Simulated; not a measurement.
# Ge2Zn2S8Li4, PBE: a self-consistent calculation at fixed positions

Program: an electronic-structure code (development build), plane waves with its own PAW datasets. The cell is a slab in vacuum. It was generated, and needn't be a real material.

## Input

Lengths are in Å, energies in eV and positions fractional. Keys for the starting density, mixing and convergence are left out.

```yaml
crystal:
  lattice:
    - [6.233871, 0.0, 0.0]
    - [0.090965, -7.841395, 0.0]
    - [0.0, 0.0, 21.79860053]
  atoms:
    - { symbol: Ge, position: [0.820058, 0.02758, 0.59933459] }
    - { symbol: Ge, position: [0.301601, 0.511819, 0.40039982] }
    - { symbol: Zn, position: [0.287017, 0.76396, 0.56060461] }
    - { symbol: Zn, position: [0.841026, 0.237699, 0.44679218] }
    - { symbol: S, position: [0.146259, 0.03789, 0.60321028] }
    - { symbol: S, position: [0.675183, 0.465189, 0.40994247] }
    - { symbol: S, position: [0.715476, 0.762967, 0.55199928] }
    - { symbol: S, position: [0.137493, 0.279484, 0.45641676] }
    - { symbol: S, position: [0.660079, 0.076553, 0.38993329] }
    - { symbol: S, position: [0.218691, 0.511289, 0.61006671] }
    - { symbol: S, position: [0.662412, 0.232729, 0.55300298] }
    - { symbol: S, position: [0.191369, 0.768671, 0.45748757] }
    - { symbol: Li, position: [0.336903, 0.223793, 0.5546756] }
    - { symbol: Li, position: [0.791862, 0.770545, 0.45845878] }
    - { symbol: Li, position: [0.306648, 0.991881, 0.40388843] }
    - { symbol: Li, position: [0.773423, 0.512777, 0.59350942] }
kpoints:
  mp_grid: { grid: [3, 3, 1], shift: [0.5, 0.0, 0.0] }
magnetization:
  spin_polarized: false
scf:
  occupations: { method: fermi_dirac }
  lower_state_search: "off"
hamiltonian:
  pseudopotentials: { kind: paw }
  xc: pbe
efield:
  axis: 3
  dipole_correction: true
  amplitude: -0.241
basis:
  ecutwfc: 420
```

## Result

- Free energy: -23268.7102 eV per cell, -1454.2944 eV per atom (its zero depends on the PAW datasets)
- Energy extrapolated to zero smearing: -23268.5248 eV per cell
- Valence electrons: 112
- k-points at the start of the run: 5
- Spin: not polarised

Electrons near each atom are the smooth valence density's integral over a sphere (radii in Å: Ge 1.40, Zn 1.40, S 1.32, Li 1.40). The spheres may overlap, only waves up to 11 Å⁻¹ are summed, and the values aren't ionic charges.

| Atom | Electrons |
|---|---|
| Ge 1 | 13.29 |
| Ge 2 | 12.68 |
| Zn 3 | 11.23 |
| Zn 4 | 12.28 |
| S 5 | 5.51 |
| S 6 | 5.27 |
| S 7 | 5.33 |
| S 8 | 5.64 |
| S 9 | 5.29 |
| S 10 | 5.15 |
| S 11 | 5.47 |
| S 12 | 5.35 |
| Li 13 | 3.37 |
| Li 14 | 2.90 |
| Li 15 | 2.81 |
| Li 16 | 2.74 |

Long-wave Fourier components of the smooth valence density, as the integral over the cell of the density times exp(-iG·r), in electrons:

| h k l | d, Å | Re | Im |
|---|---|---|---|
| 0 0 1 | 21.799 | -96.7 | 1.85 |
| 0 0 2 | 10.899 | 57.3 | -2.68 |
| 0 1 0 | 7.841 | 2.38 | -5.38 |
| 0 1 1 | 7.378 | -8.24 | 16.2 |
| 0 1 -1 | 7.378 | 3.99 | -7.63 |
| 0 0 3 | 7.266 | -10.4 | 2.07 |
| 0 1 2 | 6.365 | 12.5 | -21.2 |
| 0 1 -2 | 6.365 | -9.50 | 17.9 |
| 1 0 0 | 6.234 | 3.99 | -1.23 |
| 1 0 1 | 5.993 | -6.08 | 6.20 |
| 1 0 -1 | 5.993 | -1.62 | -4.79 |
| 0 0 4 | 5.450 | -27.2 | -0.36 |
| 1 0 2 | 5.411 | 7.19 | -6.36 |
| 1 0 -2 | 5.411 | -0.33 | 7.41 |

This state isn't known to be the ground state.
